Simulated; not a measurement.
# AgVF6, PBE with spin-orbit coupling: a self-consistent calculation at fixed positions

Program: an electronic-structure code (development build), plane waves with its own PAW datasets. The cell is a known structure type with other elements put in, then strained and with its atoms displaced. It was generated, and needn't be a real material.

## Input

Lengths are in Å, energies in eV and positions fractional. Keys for the starting density, mixing and convergence are left out.

```yaml
crystal:
  lattice:
    - [2.594161, 4.462469, -0.02055]
    - [-2.596966, 4.464088, -0.025578]
    - [0.005525, -2.999828, 4.745799]
  atoms:
    - { symbol: Ag, position: [0.508435, 0.498078, 0.49023] }
    - { symbol: V, position: [0.990452, 0.983575, 0.984073], spin: 2, spin_axis: [0.00098, -0.53431, 0.84529] }
    - { symbol: F, position: [0.203722, 0.63199, 0.762594] }
    - { symbol: F, position: [0.932367, 0.205293, 0.773278] }
    - { symbol: F, position: [0.650664, 0.91341, 0.77192] }
    - { symbol: F, position: [0.773076, 0.369021, 0.218649] }
    - { symbol: F, position: [0.093807, 0.746115, 0.225373] }
    - { symbol: F, position: [0.395868, 0.053656, 0.234908] }
kpoints:
  mp_grid: { grid: [4, 4, 4], shift: [0.0, 0.5, 0.5] }
magnetization:
  noncollinear: true
  spin_orbit: true
scf:
  occupations: { method: gaussian, width: 0.0178 }
hamiltonian:
  pseudopotentials: { kind: paw_fr }
  xc: pbe
basis:
  ecutwfc: 420
```

## Result

- Free energy: -15356.8062 eV per cell, -1919.6008 eV per atom (its zero depends on the PAW datasets)
- Energy extrapolated to zero smearing: -15356.8062 eV per cell
- Valence electrons: 74
- k-points at the start of the run: 64
- Spin: spinor wavefunctions, with every site's spin moment under 0.01 μB

Electrons near each atom are the smooth valence density's integral over a sphere (radii in Å: Ag 1.40, V 1.40, F 0.96). The spheres may overlap, only waves up to 11 Å⁻¹ are summed, and the values aren't ionic charges.

| Atom | Electrons |
|---|---|
| Ag 1 | 17.91 |
| V 2 | 13.76 |
| F 3 | 6.69 |
| F 4 | 6.67 |
| F 5 | 6.74 |
| F 6 | 6.67 |
| F 7 | 6.67 |
| F 8 | 6.65 |

Long-wave Fourier components of the smooth valence density, as its integral over the cell times exp(-iG·r), in electrons:

| h k l | d, Å | Re | Im |
|---|---|---|---|
| 0 0 1 | 4.730 | -0.41 | -0.01 |
| 1 0 0 | 4.273 | -0.44 | 1.91 |
| 0 1 0 | 4.271 | -1.12 | 2.23 |
| 1 1 -1 | 4.270 | -0.04 | 1.56 |
| 0 1 -1 | 3.805 | 26.1 | -2.03 |
| 1 0 -1 | 3.798 | 27.1 | -3.80 |
| 1 1 0 | 3.760 | 26.1 | 2.34 |
| 1 1 -2 | 2.791 | 18.0 | -2.59 |
| 1 0 1 | 2.778 | 18.0 | 4.38 |
| 0 1 1 | 2.774 | 17.8 | 3.27 |
| 1 -1 0 | 2.596 | 3.21 | -0.10 |
| 1 2 -1 | 2.582 | 6.02 | -1.76 |
| 2 1 -1 | 2.581 | 4.63 | 0.46 |
| 0 1 -2 | 2.406 | -6.94 | -2.15 |

This state isn't known to be the ground state.
